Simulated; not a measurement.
# HgAg2I4, r2SCAN0: a self-consistent calculation at fixed positions

Program: an electronic-structure code (development build), plane waves with its own PAW datasets. The cell is strained, with displaced atoms. It was generated, and needn't be a real material.

## Input

Lengths are in Å, energies in eV and positions fractional. Keys for the starting density, mixing and convergence are left out.

```yaml
crystal:
  lattice:
    - [6.144424, 0.04219, 0.100998]
    - [0.04219, 6.178356, -0.051077]
    - [0.100998, -0.051077, 6.205444]
  atoms:
    - { symbol: Hg, position: [0.00736, 0.002713, 0.006786] }
    - { symbol: Ag, position: [0.988787, 0.506302, 0.486092] }
    - { symbol: Ag, position: [0.540527, 0.995352, 0.539439] }
    - { symbol: I, position: [0.260052, 0.264959, 0.252209] }
    - { symbol: I, position: [0.247537, 0.730232, 0.767503] }
    - { symbol: I, position: [0.695669, 0.691127, 0.228274] }
    - { symbol: I, position: [0.781469, 0.247582, 0.790606] }
kpoints:
  mp_grid: { grid: [2, 2, 2], shift: [0, 0, 0] }
magnetization:
  spin_polarized: false
scf:
  occupations: { method: fermi_dirac }
hamiltonian:
  pseudopotentials: { kind: paw }
  xc: r2scan0
basis:
  ecutwfc: 500
```

## Result

The hybrid ran on the mesh above. Its free energy and density were then corrected to a 3×3×3 mesh, by adding the change that an r2SCAN run showed between the two meshes.

- Free energy: -59146.3504 eV per cell, -8449.4786 eV per atom (its zero depends on the PAW datasets)
- Valence electrons: 126
- k-points at the start of the run: 8
- Spin: not polarised

Electrons near each atom are the smooth valence density's integral over a sphere (radii in Å: Hg 1.40, Ag 1.40, I 1.40). The spheres may overlap, only waves up to 11 Å⁻¹ are summed, and the values aren't ionic charges.

| Atom | Electrons |
|---|---|
| Hg 1 | 18.72 |
| Ag 2 | 18.14 |
| Ag 3 | 18.02 |
| I 4 | 15.17 |
| I 5 | 15.18 |
| I 6 | 15.13 |
| I 7 | 15.26 |

Long-wave Fourier components of the smooth valence density, as the integral over the cell of the density times exp(-iG·r), in electrons:

| h k l | d, Å | Re | Im |
|---|---|---|---|
| 0 0 1 | 6.202 | -8.78 | 1.47 |
| 0 1 0 | 6.177 | 9.25 | -0.14 |
| 1 0 0 | 6.141 | 15.3 | 3.55 |
| 1 0 1 | 4.438 | 13.8 | 0.19 |
| 0 1 -1 | 4.414 | 16.5 | -10.4 |
| 1 1 0 | 4.386 | -12.0 | -5.03 |
| 0 1 1 | 4.340 | 13.9 | 7.58 |
| 1 -1 0 | 4.325 | -14.1 | 6.34 |
| 1 0 -1 | 4.294 | 15.8 | -4.04 |
| 1 -1 1 | 3.607 | 34.0 | -50.4 |
| 1 1 1 | 3.601 | 38.7 | 35.1 |
| 1 1 -1 | 3.562 | 50.6 | -44.6 |
| 1 -1 -1 | 3.491 | 42.7 | 45.3 |
| 0 0 2 | 3.101 | -2.61 | -0.14 |

This state isn't known to be the ground state.
